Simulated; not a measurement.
# Si2, PBE: a self-consistent calculation at fixed positions

Program: an electronic-structure code (development build), plane waves with its own PAW datasets. The system is an isolated atom, molecule or cluster in a periodic box.

## Input

Lengths are in Å, energies in eV and positions fractional. Keys for the starting density, mixing and convergence are left out.

```yaml
crystal:
  lattice:
    - [10.463395, 0.0, 0.0]
    - [0.0, 12.557558, 0.0]
    - [0.0, 0.0, 13.337031]
  atoms:
    - { symbol: Si, position: [0.258625, 0.734072, 0.548523] }
    - { symbol: Si, position: [0.277343, 0.629389, 0.702595] }
kpoints:
  mp_grid: { grid: [1, 1, 1], shift: [0.0, 0.0, 0.0] }
magnetization:
  spin_polarized: false
scf:
  occupations: { method: fermi_dirac }
  lower_state_search: "off"
hamiltonian:
  pseudopotentials: { kind: paw }
  xc: pbe
basis:
  ecutwfc: 420
```

## Result

- Free energy: -1265.5972 eV per cell, -632.7986 eV per atom (its zero depends on the PAW datasets)
- Energy extrapolated to zero smearing: -1265.4236 eV per cell
- Valence electrons: 8
- k-points at the start of the run: 1
- Spin: not polarised

Electrons near each atom are the smooth valence density's integral over a sphere (radii in Å: Si 1.40). The spheres may overlap, only waves up to 11 Å⁻¹ are summed, and the values aren't ionic charges.

| Atom | Electrons |
|---|---|
| Si 1 | 2.75 |
| Si 2 | 2.75 |

Long-wave Fourier components of the smooth valence density, as its integral over the cell times exp(-iG·r), in electrons:

| h k l | d, Å | Re | Im |
|---|---|---|---|
| 0 0 1 | 13.337 | -4.63 | 4.66 |
| 0 1 0 | 12.558 | -2.90 | 6.34 |
| 1 0 0 | 10.463 | -0.80 | -7.08 |
| 0 1 1 | 9.143 | -2.40 | -6.37 |
| 0 1 -1 | 9.143 | 4.39 | -1.62 |
| 1 0 1 | 8.232 | 4.45 | 3.52 |
| 1 0 -1 | 8.232 | -3.78 | 4.72 |
| 1 1 0 | 8.039 | 6.05 | 1.98 |
| 1 -1 0 | 8.039 | -5.22 | 3.14 |
| 1 1 1 | 6.885 | -5.37 | 2.75 |
| 1 1 -1 | 6.885 | -2.00 | -3.97 |
| 1 -1 1 | 6.885 | 0.93 | -3.80 |
| 1 -1 -1 | 6.885 | 5.96 | 1.50 |
| 0 0 2 | 6.668 | -0.02 | -3.38 |

This state isn't known to be the ground state.
